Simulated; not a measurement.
# Ge4Rh4Lu4, a composed functional: a self-consistent calculation at fixed positions

Program: an electronic-structure code (development build), plane waves with its own PAW datasets. The cell matches entry 1521569 of the Crystallography Open Database, at 0.983 times its volume per atom.

## Input

Lengths are in Å, energies in eV and positions fractional. Keys for the starting density, mixing and convergence are left out.

```yaml
crystal:
  lattice:
    - [6.697793, 0.0, 0.0]
    - [0.0, 4.192086, 0.0]
    - [0.0, 0.0, 7.450499]
  atoms:
    - { symbol: Ge, position: [0.788, 0.25, 0.607] }
    - { symbol: Ge, position: [0.712, 0.75, 0.107] }
    - { symbol: Ge, position: [0.288, 0.25, 0.893] }
    - { symbol: Ge, position: [0.212, 0.75, 0.393] }
    - { symbol: Rh, position: [0.155, 0.25, 0.561] }
    - { symbol: Rh, position: [0.345, 0.75, 0.061] }
    - { symbol: Rh, position: [0.655, 0.25, 0.939] }
    - { symbol: Rh, position: [0.845, 0.75, 0.439] }
    - { symbol: Lu, position: [0.506, 0.25, 0.301] }
    - { symbol: Lu, position: [0.994, 0.75, 0.801] }
    - { symbol: Lu, position: [0.006, 0.25, 0.199] }
    - { symbol: Lu, position: [0.494, 0.75, 0.699] }
kpoints:
  mp_grid: { grid: [3, 4, 3], shift: [0.0, 0.5, 0.5] }
magnetization:
  spin_polarized: false
scf:
  occupations: { method: fermi_dirac }
  lower_state_search: "off"
hamiltonian:
  pseudopotentials: { kind: paw }
  xc:
    exchange: { pbe: { weight: 1.0, kappa: 0.456, mu: 0.2362 } }
    correlation: { pbe: { weight: 1.0, beta: 0.0665 } }
basis:
  ecutwfc: 420
```

## Result

- Free energy: -101744.6347 eV per cell, -8478.7196 eV per atom (its zero depends on the PAW datasets)
- Energy extrapolated to zero smearing: -101744.5545 eV per cell
- Valence electrons: 224
- k-points at the start of the run: 8
- Spin: not polarised

Electrons near each atom are the smooth valence density's integral over a sphere (radii in Å: Ge 1.40, Rh 1.40, Lu 1.40). The spheres may overlap, only waves up to 11 Å⁻¹ are summed, and the values aren't ionic charges.

| Atom | Electrons |
|---|---|
| Ge 1 | 13.37 |
| Ge 2 | 13.37 |
| Ge 3 | 13.37 |
| Ge 4 | 13.37 |
| Rh 5 | 16.53 |
| Rh 6 | 16.53 |
| Rh 7 | 16.53 |
| Rh 8 | 16.53 |
| Lu 9 | 22.96 |
| Lu 10 | 22.96 |
| Lu 11 | 22.96 |
| Lu 12 | 22.96 |

Long-wave Fourier components of the smooth valence density, as its integral over the cell times exp(-iG·r), in electrons:

| h k l | d, Å | Re | Im |
|---|---|---|---|
| 1 0 1 | 4.981 | -11.8 | 0.00 |
| 1 0 -1 | 4.981 | -11.8 | 0.00 |
| 0 0 2 | 3.725 | -15.9 | 0.00 |
| 0 1 1 | 3.654 | -27.0 | 0.00 |
| 0 1 -1 | 3.654 | 27.0 | 0.00 |
| 2 0 0 | 3.349 | 19.0 | 0.00 |
| 1 0 2 | 3.256 | 10.5 | 0.00 |
| 1 0 -2 | 3.256 | -10.5 | 0.00 |
| 1 1 1 | 3.207 | 3.37 | 0.00 |
| 1 1 -1 | 3.207 | 3.37 | 0.00 |
| 1 -1 1 | 3.207 | -3.37 | 0.00 |
| 1 -1 -1 | 3.207 | -3.37 | 0.00 |
| 2 0 1 | 3.054 | -1.05 | 0.00 |
| 2 0 -1 | 3.054 | 1.05 | 0.00 |

This state isn't known to be the ground state.
